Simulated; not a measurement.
# Sr4Pd4In2, PBE: a self-consistent calculation at fixed positions

Program: an electronic-structure code (development build), plane waves with its own PAW datasets. The cell is strained, with displaced atoms. It was generated, and needn't be a real material.

## Input

Lengths are in Å, energies in eV and positions fractional. Keys for the starting density, mixing and convergence are left out.

```yaml
crystal:
  lattice:
    - [0.004425, 6.117108, -0.00013]
    - [5.312066, -3.054709, 0.001137]
    - [1.989226, 0.001614, -8.176336]
  atoms:
    - { symbol: Sr, position: [0.53811, 0.724732, 0.637206] }
    - { symbol: Sr, position: [0.81618, 0.325455, 0.850788] }
    - { symbol: Sr, position: [0.524551, 0.310714, 0.326782] }
    - { symbol: Sr, position: [0.234722, 0.705363, 0.155404] }
    - { symbol: Pd, position: [0.246487, 0.275282, 0.009174] }
    - { symbol: Pd, position: [0.017005, 0.736829, 0.456845] }
    - { symbol: Pd, position: [0.752091, 0.76883, 0.035572] }
    - { symbol: Pd, position: [0.997103, 0.298075, 0.510848] }
    - { symbol: In, position: [0.141221, 0.969101, 0.73947] }
    - { symbol: In, position: [0.853056, 0.019409, 0.272549] }
kpoints:
  mp_grid: { grid: [4, 4, 3], shift: [0.0, 0.0, 0.0] }
magnetization:
  spin_polarized: false
scf:
  occupations: { method: fermi_dirac }
  lower_state_search: "off"
hamiltonian:
  pseudopotentials: { kind: paw }
  xc: pbe
basis:
  ecutwfc: 420
```

## Result

- Free energy: -53269.6878 eV per cell, -5326.9688 eV per atom (its zero depends on the PAW datasets)
- Energy extrapolated to zero smearing: -53269.6024 eV per cell
- Valence electrons: 138
- k-points at the start of the run: 26
- Spin: not polarised

Electrons near each atom are the smooth valence density's integral over a sphere (radii in Å: Sr 1.40, Pd 1.40, In 1.40). The spheres may overlap, only waves up to 11 Å⁻¹ are summed, and the values aren't ionic charges.

| Atom | Electrons |
|---|---|
| Sr 1 | 8.03 |
| Sr 2 | 8.04 |
| Sr 3 | 8.07 |
| Sr 4 | 8.08 |
| Pd 5 | 17.17 |
| Pd 6 | 17.31 |
| Pd 7 | 17.21 |
| Pd 8 | 17.27 |
| In 9 | 11.43 |
| In 10 | 11.61 |

Long-wave Fourier components of the smooth valence density, as its integral over the cell times exp(-iG·r), in electrons:

| h k l | d, Å | Re | Im |
|---|---|---|---|
| 0 0 1 | 8.177 | -1.93 | -9.34 |
| 1 0 0 | 5.266 | 34.0 | 1.13 |
| 1 -1 0 | 5.260 | 23.3 | 4.30 |
| 0 1 0 | 5.164 | 5.12 | 2.46 |
| 0 1 1 | 4.923 | 5.75 | -1.47 |
| 1 0 1 | 4.692 | -13.8 | -1.44 |
| 1 -1 -1 | 4.688 | 21.6 | 6.34 |
| 1 0 -1 | 4.203 | -26.8 | -1.17 |
| 1 -1 1 | 4.200 | 28.5 | -0.23 |
| 0 0 2 | 4.088 | 25.8 | -1.84 |
| 0 1 -1 | 3.964 | -1.89 | -1.68 |
| 0 1 2 | 3.653 | -4.05 | -2.43 |
| 1 0 2 | 3.436 | 9.94 | 5.62 |
| 1 -1 -2 | 3.434 | -3.77 | 15.5 |

This state isn't known to be the ground state.
